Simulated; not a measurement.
# PdHgCl6Cs2, r2SCAN0: a self-consistent calculation at fixed positions

Program: an electronic-structure code (development build), plane waves with its own PAW datasets. The cell is strained, with displaced atoms. It was generated, and needn't be a real material.

## Input

Lengths are in Å, energies in eV and positions fractional. Keys for the starting density, mixing and convergence are left out.

```yaml
crystal:
  lattice:
    - [-0.061708, 7.228614, -0.032197]
    - [7.222107, -0.061708, 0.077395]
    - [3.52358, 3.607007, -5.315904]
  atoms:
    - { symbol: Pd, position: [0.018209, 0.007201, 0.974283] }
    - { symbol: Hg, position: [0.514309, 0.487696, 0.993069] }
    - { symbol: Cl, position: [0.274458, 0.269245, 0.455079] }
    - { symbol: Cl, position: [0.715368, 0.706929, 0.560295] }
    - { symbol: Cs, position: [0.740872, 0.268355, 0.480498] }
    - { symbol: Cs, position: [0.257631, 0.73929, 0.500239] }
    - { symbol: Cl, position: [0.21284, 0.208974, 0.018859] }
    - { symbol: Cl, position: [0.217661, 0.782977, 0.983718] }
    - { symbol: Cl, position: [0.754023, 0.790492, 0.997031] }
    - { symbol: Cl, position: [0.769631, 0.184264, 0.056468] }
kpoints:
  mp_grid: { grid: [2, 2, 2], shift: [0, 0, 0] }
magnetization:
  spin_polarized: false
scf:
  occupations: { method: gaussian, width: 0.0219 }
hamiltonian:
  pseudopotentials: { kind: paw }
  xc: r2scan0
basis:
  ecutwfc: 500
```

## Result

The hybrid ran on the mesh above. Its free energy and density were then corrected to a 3×3×4 mesh, by adding the change that an r2SCAN run showed between the two meshes.

- Free energy: -38696.0589 eV per cell, -3869.6059 eV per atom (its zero depends on the PAW datasets)
- Valence electrons: 98
- k-points at the start of the run: 8
- Spin: not polarised

Electrons near each atom are the smooth valence density's integral over a sphere (radii in Å: Pd 1.40, Hg 1.40, Cl 1.28, Cs 1.40). The spheres may overlap, only waves up to 11 Å⁻¹ are summed, and the values aren't ionic charges.

| Atom | Electrons |
|---|---|
| Pd 1 | 17.61 |
| Hg 2 | 18.52 |
| Cl 3 | 6.23 |
| Cl 4 | 6.27 |
| Cs 5 | 6.68 |
| Cs 6 | 6.68 |
| Cl 7 | 6.32 |
| Cl 8 | 6.35 |
| Cl 9 | 6.28 |
| Cl 10 | 6.34 |

Long-wave Fourier components of the smooth valence density, as its integral over the cell times exp(-iG·r), in electrons:

| h k l | d, Å | Re | Im |
|---|---|---|---|
| 0 1 0 | 6.040 | 1.67 | -1.81 |
| 1 0 1 | 6.009 | 3.53 | 1.31 |
| 1 0 0 | 5.961 | -0.97 | -0.09 |
| 0 1 1 | 5.923 | 0.47 | -0.39 |
| 0 0 1 | 5.337 | 31.5 | 1.03 |
| 1 -1 0 | 5.152 | 32.1 | -2.88 |
| 1 1 1 | 5.065 | 31.5 | 0.30 |
| 1 -1 1 | 3.747 | 29.5 | 2.74 |
| 1 1 0 | 3.691 | 28.0 | -2.96 |
| 1 -1 -1 | 3.668 | 26.8 | -5.54 |
| 1 1 2 | 3.658 | 26.7 | 2.99 |
| 2 0 1 | 3.614 | 27.9 | -3.14 |
| 0 2 1 | 3.610 | 27.7 | 4.43 |
| 0 1 -1 | 3.219 | 9.98 | -1.49 |

This state isn't known to be the ground state.
